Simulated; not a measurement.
# O6Ba2YRu, a composed functional: a self-consistent calculation at fixed positions

Program: an electronic-structure code (development build), plane waves with its own PAW datasets. The cell is strained, with displaced atoms. It was generated, and needn't be a real material.

## Input

Lengths are in Å, energies in eV and positions fractional. Keys for the starting density, mixing and convergence are left out.

```yaml
crystal:
  lattice:
    - [0.024584, 4.13672, 4.137215]
    - [4.135926, 0.000272, 4.161526]
    - [4.110504, 4.135609, 0.025695]
  atoms:
    - { symbol: O, position: [0.726993, 0.260887, 0.274086] }
    - { symbol: O, position: [0.265535, 0.755301, 0.263925] }
    - { symbol: O, position: [0.250155, 0.730379, 0.744337] }
    - { symbol: O, position: [0.721638, 0.28054, 0.75902] }
    - { symbol: O, position: [0.281462, 0.246238, 0.749521] }
    - { symbol: O, position: [0.761172, 0.728931, 0.259816] }
    - { symbol: Ba, position: [0.245442, 0.259553, 0.244071] }
    - { symbol: Ba, position: [0.760583, 0.722947, 0.756987] }
    - { symbol: "Y", position: [0.018704, 0.986064, 0.986042] }
    - { symbol: Ru, position: [0.502994, 0.500191, 0.493208] }
kpoints:
  mp_grid: { grid: [4, 4, 4], shift: [0.5, 0.0, 0.5] }
magnetization:
  spin_polarized: false
scf:
  occupations: { method: fermi_dirac }
  lower_state_search: "off"
hamiltonian:
  pseudopotentials: { kind: paw }
  xc: { exchange: rpbe, correlation: pbe }
basis:
  ecutwfc: 420
```

## Result

- Free energy: -25083.1811 eV per cell, -2508.3181 eV per atom (its zero depends on the PAW datasets)
- Energy extrapolated to zero smearing: -25083.0530 eV per cell
- Valence electrons: 83
- k-points at the start of the run: 32
- Spin: not polarised

Electrons near each atom are the smooth valence density's integral over a sphere (radii in Å: O 0.95, Ba 1.40, Y 1.40, Ru 1.40). The spheres may overlap, only waves up to 11 Å⁻¹ are summed, and the values aren't ionic charges.

| Atom | Electrons |
|---|---|
| O 1 | 5.70 |
| O 2 | 5.71 |
| O 3 | 5.75 |
| O 4 | 5.69 |
| O 5 | 5.70 |
| O 6 | 5.70 |
| Ba 7 | 7.41 |
| Ba 8 | 7.41 |
| Y 9 | 9.46 |
| Ru 10 | 15.87 |

Long-wave Fourier components of the smooth valence density, as its integral over the cell times exp(-iG·r), in electrons:

| h k l | d, Å | Re | Im |
|---|---|---|---|
| 1 1 1 | 4.786 | -7.45 | 0.37 |
| 0 1 0 | 4.785 | -8.74 | 0.65 |
| 1 0 0 | 4.748 | -7.20 | -0.70 |
| 0 0 1 | 4.746 | -5.80 | 0.26 |
| 1 1 0 | 4.136 | 18.5 | 0.03 |
| 1 0 1 | 4.136 | 18.5 | -0.92 |
| 0 1 1 | 4.111 | 18.5 | 0.07 |
| 1 2 1 | 2.933 | 11.9 | -1.29 |
| 2 1 1 | 2.925 | 12.5 | 3.66 |
| 0 1 -1 | 2.924 | 12.0 | 0.13 |
| 1 -1 0 | 2.916 | 12.0 | -5.30 |
| 1 1 2 | 2.915 | 12.3 | 2.59 |
| 1 0 -1 | 2.898 | 11.9 | -0.94 |
| 2 2 1 | 2.501 | -4.57 | -0.05 |

This state isn't known to be the ground state.
